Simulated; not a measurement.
# Nb6Cs2, r2SCAN: a self-consistent calculation at fixed positions

Program: an electronic-structure code (development build), plane waves with its own PAW datasets. The cell is a known structure type with other elements put in, at an estimated volume. It was generated, and needn't be a real material.

## Input

Lengths are in Å, energies in eV and positions fractional. Keys for the starting density, mixing and convergence are left out.

```yaml
crystal:
  lattice:
    - [5.763415, 0.0, 0.0]
    - [0.0, 5.763415, 0.0]
    - [0.0, 0.0, 5.763415]
  atoms:
    - { symbol: Nb, position: [0.25, 0.0, 0.5] }
    - { symbol: Nb, position: [0.5, 0.75, 0.0] }
    - { symbol: Nb, position: [0.75, 0.0, 0.5] }
    - { symbol: Nb, position: [0.5, 0.25, 0.0] }
    - { symbol: Nb, position: [0.0, 0.5, 0.75] }
    - { symbol: Nb, position: [0.0, 0.5, 0.25] }
    - { symbol: Cs, position: [0.0, 0.0, 0.0] }
    - { symbol: Cs, position: [0.5, 0.5, 0.5] }
kpoints:
  mp_grid: { grid: [3, 3, 3], shift: [0.0, 0.0, 0.0] }
magnetization:
  spin_polarized: false
scf:
  occupations: { method: cold, width: 0.1513 }
  lower_state_search: "off"
hamiltonian:
  pseudopotentials: { kind: paw }
  xc: r2scan
basis:
  ecutwfc: 500
```

## Result

- Free energy: -38740.1301 eV per cell, -4842.5163 eV per atom (its zero depends on the PAW datasets)
- Energy extrapolated to zero smearing: -38740.1389 eV per cell
- Valence electrons: 96
- k-points at the start of the run: 4
- Spin: not polarised

Electrons near each atom are the smooth valence density's integral over a sphere (radii in Å: Nb 1.40, Cs 1.40). The spheres may overlap, only waves up to 11 Å⁻¹ are summed, and the values aren't ionic charges.

| Atom | Electrons |
|---|---|
| Nb 1 | 11.11 |
| Nb 2 | 11.11 |
| Nb 3 | 11.11 |
| Nb 4 | 11.11 |
| Nb 5 | 11.11 |
| Nb 6 | 11.11 |
| Cs 7 | 6.83 |
| Cs 8 | 6.83 |

Long-wave Fourier components of the smooth valence density, as its integral over the cell times exp(-iG·r), in electrons:

| h k l | d, Å | Re | Im |
|---|---|---|---|
| 0 1 1 | 4.075 | -8.41 | 0.00 |
| 0 1 -1 | 4.075 | -8.41 | 0.00 |
| 1 0 1 | 4.075 | -8.41 | 0.00 |
| 1 0 -1 | 4.075 | -8.41 | 0.00 |
| 1 1 0 | 4.075 | -8.41 | 0.00 |
| 1 -1 0 | 4.075 | -8.41 | 0.00 |
| 0 0 2 | 2.882 | 18.3 | 0.00 |
| 0 2 0 | 2.882 | 18.3 | 0.00 |
| 2 0 0 | 2.882 | 18.3 | 0.00 |
| 0 1 2 | 2.578 | 22.0 | 0.00 |
| 0 1 -2 | 2.578 | 22.0 | 0.00 |
| 0 2 1 | 2.578 | -22.0 | 0.00 |
| 0 2 -1 | 2.578 | -22.0 | 0.00 |
| 1 0 2 | 2.578 | -22.0 | 0.00 |

This state isn't known to be the ground state.
